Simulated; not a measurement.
# Ge6Ag6La6, PBE: a self-consistent calculation at fixed positions

Program: an electronic-structure code (development build), plane waves with its own PAW datasets. The cell is a slab in vacuum. It was generated, and needn't be a real material.

## Input

Lengths are in Å, energies in eV and positions fractional. Keys for the starting density, mixing and convergence are left out.

```yaml
crystal:
  lattice:
    - [4.503013, 0.0, 0.0]
    - [0.083631, -7.763319, 0.0]
    - [0.0, 0.0, 19.507304]
  atoms:
    - { symbol: Ge, position: [0.583338, 0.432678, 0.103217] }
    - { symbol: Ge, position: [0.068299, 0.460184, 0.308124] }
    - { symbol: Ge, position: [0.572995, 0.448376, 0.501717] }
    - { symbol: Ge, position: [0.077052, 0.952059, 0.166818] }
    - { symbol: Ge, position: [0.569626, 0.953443, 0.365573] }
    - { symbol: Ge, position: [0.039939, 0.95165, 0.570491] }
    - { symbol: Ag, position: [0.588791, 0.984696, 0.111552] }
    - { symbol: Ag, position: [0.067291, 0.998052, 0.306787] }
    - { symbol: Ag, position: [0.543245, 0.993602, 0.493624] }
    - { symbol: Ag, position: [0.093646, 0.501005, 0.162718] }
    - { symbol: Ag, position: [0.570538, 0.500572, 0.372526] }
    - { symbol: Ag, position: [0.062862, 0.495979, 0.584604] }
    - { symbol: La, position: [0.047612, 0.243327, 0.043023] }
    - { symbol: La, position: [0.553472, 0.232489, 0.233226] }
    - { symbol: La, position: [0.083919, 0.235725, 0.433589] }
    - { symbol: La, position: [0.074607, 0.754256, 0.035282] }
    - { symbol: La, position: [0.563015, 0.77032, 0.24035] }
    - { symbol: La, position: [0.095678, 0.731955, 0.441954] }
kpoints:
  mp_grid: { grid: [4, 3, 1], shift: [0.0, 0.5, 0.0] }
magnetization:
  spin_polarized: false
scf:
  occupations: { method: fermi_dirac, width: 0.018 }
  lower_state_search: "off"
hamiltonian:
  pseudopotentials: { kind: paw }
  xc: pbe
basis:
  ecutwfc: 420
```

## Result

- Free energy: -108816.8388 eV per cell, -6045.3799 eV per atom (its zero depends on the PAW datasets)
- Energy extrapolated to zero smearing: -108816.8270 eV per cell
- Valence electrons: 264
- k-points at the start of the run: 7
- Spin: not polarised

Electrons near each atom are the smooth valence density's integral over a sphere (radii in Å: Ge 1.40, Ag 1.40, La 1.40). The spheres may overlap, only waves up to 11 Å⁻¹ are summed, and the values aren't ionic charges.

| Atom | Electrons |
|---|---|
| Ge 1 | 13.06 |
| Ge 2 | 12.99 |
| Ge 3 | 12.88 |
| Ge 4 | 13.18 |
| Ge 5 | 13.18 |
| Ge 6 | 12.60 |
| Ag 7 | 18.28 |
| Ag 8 | 18.28 |
| Ag 9 | 18.20 |
| Ag 10 | 18.19 |
| Ag 11 | 18.27 |
| Ag 12 | 17.88 |
| La 13 | 8.24 |
| La 14 | 8.23 |
| La 15 | 8.26 |
| La 16 | 8.17 |
| La 17 | 8.28 |
| La 18 | 8.24 |

Long-wave Fourier components of the smooth valence density, as the integral over the cell of the density times exp(-iG·r), in electrons:

| h k l | d, Å | Re | Im |
|---|---|---|---|
| 0 0 1 | 19.507 | -50.4 | -123 |
| 0 0 2 | 9.754 | 26.4 | -30.4 |
| 0 1 0 | 7.763 | 3.10 | 1.07 |
| 0 1 1 | 7.213 | 2.15 | -10.5 |
| 0 1 -1 | 7.213 | 3.93 | 5.21 |
| 0 0 3 | 6.502 | -24.5 | -15.8 |
| 0 1 2 | 6.074 | -0.64 | 1.91 |
| 0 1 -2 | 6.074 | -0.38 | -5.28 |
| 0 1 3 | 4.985 | -10.1 | -0.89 |
| 0 1 -3 | 4.985 | -1.40 | 2.34 |
| 0 0 4 | 4.877 | -26.5 | -36.5 |
| 1 0 0 | 4.503 | 10.9 | -6.28 |
| 1 0 1 | 4.387 | 4.81 | 7.31 |
| 1 0 -1 | 4.387 | 5.08 | -6.35 |

This state isn't known to be the ground state.
